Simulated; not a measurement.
# CsHgBr3, PBE: a self-consistent calculation at fixed positions

Program: an electronic-structure code (development build), plane waves with its own PAW datasets. The cell matches entry 1010118 of the Crystallography Open Database, at 1.001 times its volume per atom.

## Input

Lengths are in Å, energies in eV and positions fractional. Keys for the starting density, mixing and convergence are left out.

```yaml
crystal:
  lattice:
    - [5.77184, 0.0, 0.0]
    - [0.0, 5.77184, 0.0]
    - [0.0, 0.0, 5.77184]
  atoms:
    - { symbol: Cs, position: [0.0, 0.0, 0.0] }
    - { symbol: Hg, position: [0.5, 0.5, 0.5] }
    - { symbol: Br, position: [0.0, 0.5, 0.5] }
    - { symbol: Br, position: [0.5, 0.0, 0.5] }
    - { symbol: Br, position: [0.5, 0.5, 0.0] }
kpoints:
  mp_grid: { grid: [3, 3, 3], shift: [0.5, 0.5, 0.5] }
magnetization:
  spin_polarized: false
scf:
  occupations: { method: fermi_dirac, width: 0.0118 }
  lower_state_search: "off"
hamiltonian:
  pseudopotentials: { kind: paw }
  xc: pbe
basis:
  ecutwfc: 420
```

## Result

- Free energy: -27838.7085 eV per cell, -5567.7417 eV per atom (its zero depends on the PAW datasets)
- Energy extrapolated to zero smearing: -27838.7085 eV per cell
- Valence electrons: 50
- k-points at the start of the run: 4
- Spin: not polarised

Electrons near each atom are the smooth valence density's integral over a sphere (radii in Å: Cs 1.40, Hg 1.40, Br 1.40). The spheres may overlap, only waves up to 11 Å⁻¹ are summed, and the values aren't ionic charges.

| Atom | Electrons |
|---|---|
| Cs 1 | 6.67 |
| Hg 2 | 18.35 |
| Br 3 | 6.01 |
| Br 4 | 6.01 |
| Br 5 | 6.01 |

Long-wave Fourier components of the smooth valence density, as its integral over the cell times exp(-iG·r), in electrons:

| h k l | d, Å | Re | Im |
|---|---|---|---|
| 0 0 1 | 5.772 | -16.4 | 0.00 |
| 0 1 0 | 5.772 | -16.4 | 0.00 |
| 1 0 0 | 5.772 | -16.4 | 0.00 |
| 0 1 1 | 4.081 | 15.5 | 0.00 |
| 0 1 -1 | 4.081 | 15.5 | 0.00 |
| 1 0 1 | 4.081 | 15.5 | 0.00 |
| 1 0 -1 | 4.081 | 15.5 | 0.00 |
| 1 1 0 | 4.081 | 15.5 | 0.00 |
| 1 -1 0 | 4.081 | 15.5 | 0.00 |
| 1 1 1 | 3.332 | 0.38 | 0.00 |
| 1 1 -1 | 3.332 | 0.38 | 0.00 |
| 1 -1 1 | 3.332 | 0.38 | 0.00 |
| 1 -1 -1 | 3.332 | 0.38 | 0.00 |
| 0 0 2 | 2.886 | 22.7 | 0.00 |

This state isn't known to be the ground state.
